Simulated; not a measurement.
# KAuF6, revPBE0: a self-consistent calculation at fixed positions

Program: an electronic-structure code (development build), plane waves with its own PAW datasets. The cell is strained, with displaced atoms. It was generated, and needn't be a real material.

## Input

Lengths are in Å, energies in eV and positions fractional. Keys for the starting density, mixing and convergence are left out.

```yaml
crystal:
  lattice:
    - [3.607326, 2.180432, 2.432297]
    - [-3.552102, 2.165003, 2.361105]
    - [0.014249, -4.292876, 2.350057]
  atoms:
    - { symbol: K, position: [0.488306, 0.525183, 0.439924] }
    - { symbol: Au, position: [0.959474, 0.012813, 0.014782] }
    - { symbol: F, position: [0.277401, 0.267472, 0.980057] }
    - { symbol: F, position: [0.936268, 0.308326, 0.292398] }
    - { symbol: F, position: [0.248714, 0.9562, 0.275875] }
    - { symbol: F, position: [0.051256, 0.695947, 0.751417] }
    - { symbol: F, position: [0.715655, 0.727626, 0.064265] }
    - { symbol: F, position: [0.726084, 0.093437, 0.752395] }
kpoints:
  mp_grid: { grid: [2, 2, 2], shift: [0, 0, 0] }
magnetization:
  spin_polarized: false
scf:
  occupations: { method: fermi_dirac, width: 0.0662 }
hamiltonian:
  pseudopotentials: { kind: paw }
  xc: revpbe0
basis:
  ecutwfc: 420
```

## Result

The hybrid ran on the mesh above. Its free energy and density were then corrected to a 4×4×4 mesh, by adding the change that a revPBE run showed between the two meshes.

- Free energy: -19547.0970 eV per cell, -2443.3871 eV per atom (its zero depends on the PAW datasets)
- Valence electrons: 70
- k-points at the start of the run: 8
- Spin: not polarised

Electrons near each atom are the smooth valence density's integral over a sphere (radii in Å: K 1.40, Au 1.40, F 0.96). The spheres may overlap, only waves up to 11 Å⁻¹ are summed, and the values aren't ionic charges.

| Atom | Electrons |
|---|---|
| K 1 | 7.88 |
| Au 2 | 19.77 |
| F 3 | 6.75 |
| F 4 | 6.80 |
| F 5 | 6.83 |
| F 6 | 6.70 |
| F 7 | 6.83 |
| F 8 | 6.94 |

Long-wave Fourier components of the smooth valence density, as the integral over the cell of the density times exp(-iG·r), in electrons:

| h k l | d, Å | Re | Im |
|---|---|---|---|
| 1 0 0 | 4.771 | 16.2 | 3.48 |
| 0 0 1 | 4.759 | 18.1 | -5.28 |
| 0 1 0 | 4.681 | 13.5 | -1.86 |
| 1 0 -1 | 3.699 | 19.1 | 2.79 |
| 0 1 -1 | 3.686 | 19.5 | -1.73 |
| 1 -1 0 | 3.579 | 16.3 | 3.85 |
| 1 1 0 | 3.145 | 10.2 | 0.86 |
| 1 0 1 | 3.114 | 8.48 | 3.90 |
| 0 1 1 | 3.071 | 12.0 | -0.53 |
| 1 1 -1 | 2.961 | 17.7 | 5.49 |
| 1 -1 1 | 2.874 | 16.9 | -3.61 |
| 1 -1 -1 | 2.847 | 17.1 | 8.41 |
| 2 0 0 | 2.385 | 0.72 | 3.70 |
| 1 1 1 | 2.381 | -22.4 | 3.12 |

This state isn't known to be the ground state.
